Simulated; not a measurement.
# Ni2SnV, a composed functional: a self-consistent calculation at fixed positions

Program: an electronic-structure code (development build), plane waves with its own PAW datasets. The cell matches entry 1522212 of the Crystallography Open Database, at 1.012 times its volume per atom.

## Input

Lengths are in Å, energies in eV and positions fractional. Keys for the starting density, mixing and convergence are left out.

```yaml
crystal:
  lattice:
    - [0.0, 3.029467, 3.029467]
    - [3.029467, 0.0, 3.029467]
    - [3.029467, 3.029467, 0.0]
  atoms:
    - { symbol: Ni, position: [0.25, 0.25, 0.25] }
    - { symbol: Ni, position: [0.75, 0.75, 0.75] }
    - { symbol: Sn, position: [0.0, 0.0, 0.0] }
    - { symbol: V, position: [0.5, 0.5, 0.5] }
kpoints:
  mp_grid: { grid: [3, 3, 3], shift: [0, 0, 0] }
magnetization:
  spin_polarized: false
scf:
  occupations: { method: methfessel_paxton, width: 0.0431 }
hamiltonian:
  pseudopotentials: { kind: paw }
  xc: { exchange: pbe, correlation: pbe, exx: { coeff: 0.378 } }
basis:
  ecutwfc: 420
```

## Result

The hybrid ran on the mesh above. Its free energy and density were then corrected to a 5×5×5 mesh, by adding the change that a PBE run showed between the two meshes.

- Free energy: -20614.3036 eV per cell, -5153.5759 eV per atom (its zero depends on the PAW datasets)
- Valence electrons: 63
- k-points at the start of the run: 4
- Spin: not polarised

Electrons near each atom are the smooth valence density's integral over a sphere (radii in Å: Ni 1.38, Sn 1.40, V 1.40). The spheres may overlap, only waves up to 11 Å⁻¹ are summed, and the values aren't ionic charges.

| Atom | Electrons |
|---|---|
| Ni 1 | 17.93 |
| Ni 2 | 17.93 |
| Sn 3 | 12.59 |
| V 4 | 12.09 |

Long-wave Fourier components of the smooth valence density, as its integral over the cell times exp(-iG·r), in electrons:

| h k l | d, Å | Re | Im |
|---|---|---|---|
| 0 0 1 | 3.498 | 0.08 | 0.00 |
| 0 1 0 | 3.498 | 0.08 | 0.00 |
| 1 0 0 | 3.498 | 0.08 | 0.00 |
| 1 1 1 | 3.498 | 0.08 | 0.00 |
| 0 1 1 | 3.030 | -11.1 | 0.00 |
| 1 0 1 | 3.030 | -11.1 | 0.00 |
| 1 1 0 | 3.030 | -11.1 | 0.00 |
| 0 1 -1 | 2.142 | 34.0 | 0.00 |
| 1 0 -1 | 2.142 | 34.0 | 0.00 |
| 1 1 2 | 2.142 | 34.0 | 0.00 |
| 1 2 1 | 2.142 | 34.0 | 0.00 |
| 1 -1 0 | 2.142 | 34.0 | 0.00 |
| 2 1 1 | 2.142 | 34.0 | 0.00 |
| 0 1 2 | 1.827 | -0.39 | 0.00 |

This state isn't known to be the ground state.
